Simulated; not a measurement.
# AuF5Te, r2SCAN: a self-consistent calculation at fixed positions

Program: an electronic-structure code (development build), plane waves with its own PAW datasets. The cell is a known structure type with other elements put in, then strained and with its atoms displaced. It was generated, and needn't be a real material.

## Input

Lengths are in Å, energies in eV and positions fractional. Keys for the starting density, mixing and convergence are left out.

```yaml
crystal:
  lattice:
    - [6.082737, -0.075284, -0.054469]
    - [-0.032383, 5.370214, -0.087337]
    - [-0.640155, -1.258465, 3.832484]
  atoms:
    - { symbol: Au, position: [0.99124, 0.020827, 0.000674] }
    - { symbol: F, position: [0.130764, 0.290022, 0.816272] }
    - { symbol: F, position: [0.855523, 0.732441, 0.194468] }
    - { symbol: F, position: [0.512535, 0.514487, 0.498783] }
    - { symbol: F, position: [0.697597, 0.150358, 0.893131] }
    - { symbol: F, position: [0.315343, 0.855374, 0.13603] }
    - { symbol: Te, position: [0.482253, 0.50932, 0.011017] }
kpoints:
  mp_grid: { grid: [3, 4, 5], shift: [0.5, 0.0, 0.5] }
magnetization:
  spin_polarized: false
scf:
  occupations: { method: fermi_dirac }
  lower_state_search: "off"
hamiltonian:
  pseudopotentials: { kind: paw }
  xc: r2scan
basis:
  ecutwfc: 500
```

## Result

- Free energy: -24201.4202 eV per cell, -3457.3457 eV per atom (its zero depends on the PAW datasets)
- Energy extrapolated to zero smearing: -24201.3936 eV per cell
- Valence electrons: 70
- k-points at the start of the run: 31
- Spin: not polarised

Electrons near each atom are the smooth valence density's integral over a sphere (radii in Å: Au 1.40, F 0.96, Te 1.40). The spheres may overlap, only waves up to 11 Å⁻¹ are summed, and the values aren't ionic charges.

| Atom | Electrons |
|---|---|
| Au 1 | 17.84 |
| F 2 | 6.68 |
| F 3 | 6.65 |
| F 4 | 6.79 |
| F 5 | 6.72 |
| F 6 | 6.69 |
| Te 7 | 13.84 |

Long-wave Fourier components of the smooth valence density, as its integral over the cell times exp(-iG·r), in electrons:

| h k l | d, Å | Re | Im |
|---|---|---|---|
| 1 0 0 | 5.987 | 0.68 | 0.60 |
| 0 1 0 | 5.070 | 2.24 | -0.71 |
| 1 -1 0 | 4.021 | 26.9 | 5.67 |
| 0 0 1 | 3.805 | 31.7 | -1.78 |
| 1 1 0 | 3.733 | 25.9 | -1.53 |
| 0 1 -1 | 3.682 | -4.45 | -2.06 |
| 1 0 -1 | 3.504 | 7.74 | -1.70 |
| 1 1 -1 | 3.313 | 18.9 | 1.59 |
| 2 0 0 | 2.993 | 16.2 | 2.93 |
| 1 -1 1 | 2.985 | 0.44 | 3.59 |
| 1 0 1 | 2.982 | 8.43 | 1.16 |
| 2 -1 0 | 2.667 | 8.26 | 2.03 |
| 0 1 1 | 2.652 | 25.5 | -2.77 |
| 1 -1 -1 | 2.586 | 17.0 | 4.80 |

This state isn't known to be the ground state.
